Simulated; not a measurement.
# Bi4S7Hg, PBE: a self-consistent calculation at fixed positions

Program: an electronic-structure code (development build), plane waves with its own PAW datasets. The cell is a crystal's, with a point defect. It was generated, and needn't be a real material.

## Input

Lengths are in Å, energies in eV and positions fractional. Keys for the starting density, mixing and convergence are left out.

```yaml
crystal:
  lattice:
    - [0.094002, 4.00663, 0.046656]
    - [6.520301, -1.850402, -0.017125]
    - [3.053199, -0.063108, -11.735888]
  atoms:
    - { symbol: Bi, position: [0.075652, 0.250726, 0.060513] }
    - { symbol: S, position: [0.854904, 0.732621, 0.943341] }
    - { symbol: Bi, position: [0.298763, 0.597416, 0.37326] }
    - { symbol: Bi, position: [0.678301, 0.393063, 0.662978] }
    - { symbol: Hg, position: [0.00135, 0.996242, 0.502834] }
    - { symbol: S, position: [0.976739, 0.925452, 0.30406] }
    - { symbol: S, position: [0.003394, 0.030767, 0.71669] }
    - { symbol: S, position: [0.290324, 0.522105, 0.846012] }
    - { symbol: Bi, position: [0.676302, 0.467618, 0.14975] }
    - { symbol: S, position: [0.404316, 0.740502, 0.540002] }
    - { symbol: S, position: [0.691703, 0.305546, 0.436443] }
    - { symbol: S, position: [0.46861, 0.022059, 0.004777] }
kpoints:
  mp_grid: { grid: [5, 3, 2], shift: [0.0, 0.5, 0.0] }
magnetization:
  spin_polarized: false
scf:
  occupations: { method: fermi_dirac }
  lower_state_search: "off"
hamiltonian:
  pseudopotentials: { kind: paw }
  xc: pbe
basis:
  ecutwfc: 420
```

## Result

- Free energy: -69711.6752 eV per cell, -5809.3063 eV per atom (its zero depends on the PAW datasets)
- Energy extrapolated to zero smearing: -69711.6248 eV per cell
- Valence electrons: 122
- k-points at the start of the run: 16
- Spin: not polarised

Electrons near each atom are the smooth valence density's integral over a sphere (radii in Å: Bi 1.40, S 1.32, Hg 1.40). The spheres may overlap, only waves up to 11 Å⁻¹ are summed, and the values aren't ionic charges.

| Atom | Electrons |
|---|---|
| Bi 1 | 12.84 |
| S 2 | 4.92 |
| Bi 3 | 12.78 |
| Bi 4 | 12.50 |
| Hg 5 | 18.61 |
| S 6 | 5.20 |
| S 7 | 5.04 |
| S 8 | 5.02 |
| Bi 9 | 12.88 |
| S 10 | 5.40 |
| S 11 | 5.29 |
| S 12 | 5.08 |

Long-wave Fourier components of the smooth valence density, as its integral over the cell times exp(-iG·r), in electrons:

| h k l | d, Å | Re | Im |
|---|---|---|---|
| 0 0 1 | 11.736 | -14.6 | -8.53 |
| 0 1 0 | 6.351 | -7.81 | -8.77 |
| 0 1 1 | 6.286 | -8.92 | -5.25 |
| 0 0 2 | 5.868 | 22.7 | -9.72 |
| 0 1 -1 | 5.077 | -13.9 | -16.1 |
| 0 1 2 | 4.979 | -1.49 | 2.30 |
| 0 0 3 | 3.912 | -0.05 | -15.7 |
| 1 0 0 | 3.875 | 12.5 | 3.98 |
| 0 1 -2 | 3.854 | 38.4 | -4.77 |
| 0 1 3 | 3.783 | -22.1 | 2.92 |
| 1 -1 0 | 3.763 | 18.2 | -1.32 |
| 1 0 1 | 3.740 | -9.20 | 0.77 |
| 1 -1 -1 | 3.688 | -9.06 | 0.39 |
| 1 0 -1 | 3.621 | -0.71 | 2.49 |

This state isn't known to be the ground state.
